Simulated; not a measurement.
# Ca15S16, r2SCAN: a self-consistent calculation at fixed positions

Program: an electronic-structure code (development build), plane waves with its own PAW datasets. The cell is a crystal's, with a point defect. It was generated, and needn't be a real material.

## Input

Lengths are in Å, energies in eV and positions fractional. Keys for the starting density, mixing and convergence are left out.

```yaml
crystal:
  lattice:
    - [-5.6826028, 5.6826028, 5.6826028]
    - [5.6826028, -5.6826028, 5.6826028]
    - [5.6826028, 5.6826028, -5.6826028]
  atoms:
    - { symbol: Ca, position: [0.0, 0.25, 0.75] }
    - { symbol: Ca, position: [0.0, 0.5, 0.5] }
    - { symbol: Ca, position: [0.0, 0.75, 0.25] }
    - { symbol: Ca, position: [0.25, 0.0, 0.75] }
    - { symbol: Ca, position: [0.25, 0.25, 0.5] }
    - { symbol: Ca, position: [0.25, 0.5, 0.25] }
    - { symbol: Ca, position: [0.25, 0.75, 0.0] }
    - { symbol: Ca, position: [0.5, 0.0, 0.5] }
    - { symbol: Ca, position: [0.5, 0.25, 0.25] }
    - { symbol: Ca, position: [0.5, 0.5, 0.0] }
    - { symbol: Ca, position: [0.5, 0.75, 0.75] }
    - { symbol: Ca, position: [0.75, 0.0, 0.25] }
    - { symbol: Ca, position: [0.75, 0.25, 0.0] }
    - { symbol: Ca, position: [0.75, 0.5, 0.75] }
    - { symbol: Ca, position: [0.75, 0.75, 0.5] }
    - { symbol: S, position: [0.5, 0.5, 0.5] }
    - { symbol: S, position: [0.5, 0.75, 0.25] }
    - { symbol: S, position: [0.5, 0.0, 0.0] }
    - { symbol: S, position: [0.5, 0.25, 0.75] }
    - { symbol: S, position: [0.75, 0.5, 0.25] }
    - { symbol: S, position: [0.75, 0.75, 0.0], spin: 0.333 }
    - { symbol: S, position: [0.75, 0.0, 0.75], spin: 0.333 }
    - { symbol: S, position: [0.75, 0.25, 0.5] }
    - { symbol: S, position: [0.0, 0.5, 0.0] }
    - { symbol: S, position: [0.0, 0.75, 0.75], spin: 0.333 }
    - { symbol: S, position: [0.0, 0.0, 0.5] }
    - { symbol: S, position: [0.0, 0.25, 0.25], spin: 0.333 }
    - { symbol: S, position: [0.25, 0.5, 0.75] }
    - { symbol: S, position: [0.25, 0.75, 0.5] }
    - { symbol: S, position: [0.25, 0.0, 0.25], spin: 0.333 }
    - { symbol: S, position: [0.25, 0.25, 0.0], spin: 0.333 }
kpoints:
  mp_grid: { grid: [3, 3, 3], shift: [0.5, 0.5, 0.5] }
magnetization:
  spin_polarized: true
scf:
  occupations: { method: fermi_dirac }
hamiltonian:
  pseudopotentials: { kind: paw }
  xc: r2scan
basis:
  ecutwfc: 500
```

## Result

- Free energy: -41888.7380 eV per cell, -1351.2496 eV per atom (its zero depends on the PAW datasets)
- Energy extrapolated to zero smearing: -41888.5665 eV per cell
- Valence electrons: 246
- k-points at the start of the run: 4
- Spin: collinear

Electrons near each atom are the smooth valence density's integral over a sphere (radii in Å: Ca 1.40, S 1.32). The spheres may overlap, only waves up to 11 Å⁻¹ are summed, and the values aren't ionic charges. The spin moments are the program's own, from other spheres that don't overlap.

| Atom | Electrons | Spin moment, μB |
|---|---|---|
| Ca 1 | 8.44 | 0.00 |
| Ca 2 | 8.45 | 0.00 |
| Ca 3 | 8.44 | 0.00 |
| Ca 4 | 8.44 | 0.00 |
| Ca 5 | 8.44 | 0.00 |
| Ca 6 | 8.44 | 0.00 |
| Ca 7 | 8.44 | 0.00 |
| Ca 8 | 8.45 | 0.00 |
| Ca 9 | 8.44 | 0.00 |
| Ca 10 | 8.45 | 0.00 |
| Ca 11 | 8.44 | 0.00 |
| Ca 12 | 8.44 | 0.00 |
| Ca 13 | 8.44 | 0.00 |
| Ca 14 | 8.44 | 0.00 |
| Ca 15 | 8.44 | 0.00 |
| S 16 | 5.42 | 0.00 |
| S 17 | 5.42 | 0.02 |
| S 18 | 5.42 | 0.00 |
| S 19 | 5.42 | 0.02 |
| S 20 | 5.42 | 0.02 |
| S 21 | 5.32 | 0.11 |
| S 22 | 5.32 | 0.11 |
| S 23 | 5.42 | 0.02 |
| S 24 | 5.42 | 0.00 |
| S 25 | 5.32 | 0.11 |
| S 26 | 5.42 | 0.00 |
| S 27 | 5.32 | 0.11 |
| S 28 | 5.42 | 0.02 |
| S 29 | 5.42 | 0.02 |
| S 30 | 5.32 | 0.11 |
| S 31 | 5.32 | 0.11 |

Long-wave Fourier components of the smooth valence density, as its integral over the cell times exp(-iG·r), in electrons:

| h k l | d, Å | Re | Im |
|---|---|---|---|
| 0 0 1 | 8.036 | -8.82 | 0.00 |
| 0 1 0 | 8.036 | -8.82 | 0.00 |
| 0 1 -1 | 8.036 | -8.82 | 0.00 |
| 1 0 0 | 8.036 | -8.82 | 0.00 |
| 1 0 -1 | 8.036 | -8.82 | 0.00 |
| 1 -1 0 | 8.036 | -8.82 | 0.00 |
| 1 1 -1 | 5.683 | -7.97 | 0.00 |
| 1 -1 1 | 5.683 | -7.97 | 0.00 |
| 1 -1 -1 | 5.683 | -7.97 | 0.00 |
| 1 1 0 | 4.640 | -7.37 | 0.00 |
| 1 1 -2 | 4.640 | -7.37 | 0.00 |
| 0 1 1 | 4.640 | -7.37 | 0.00 |
| 0 1 -2 | 4.640 | -7.37 | 0.00 |
| 0 2 -1 | 4.640 | -7.37 | 0.00 |

This state isn't known to be the ground state.
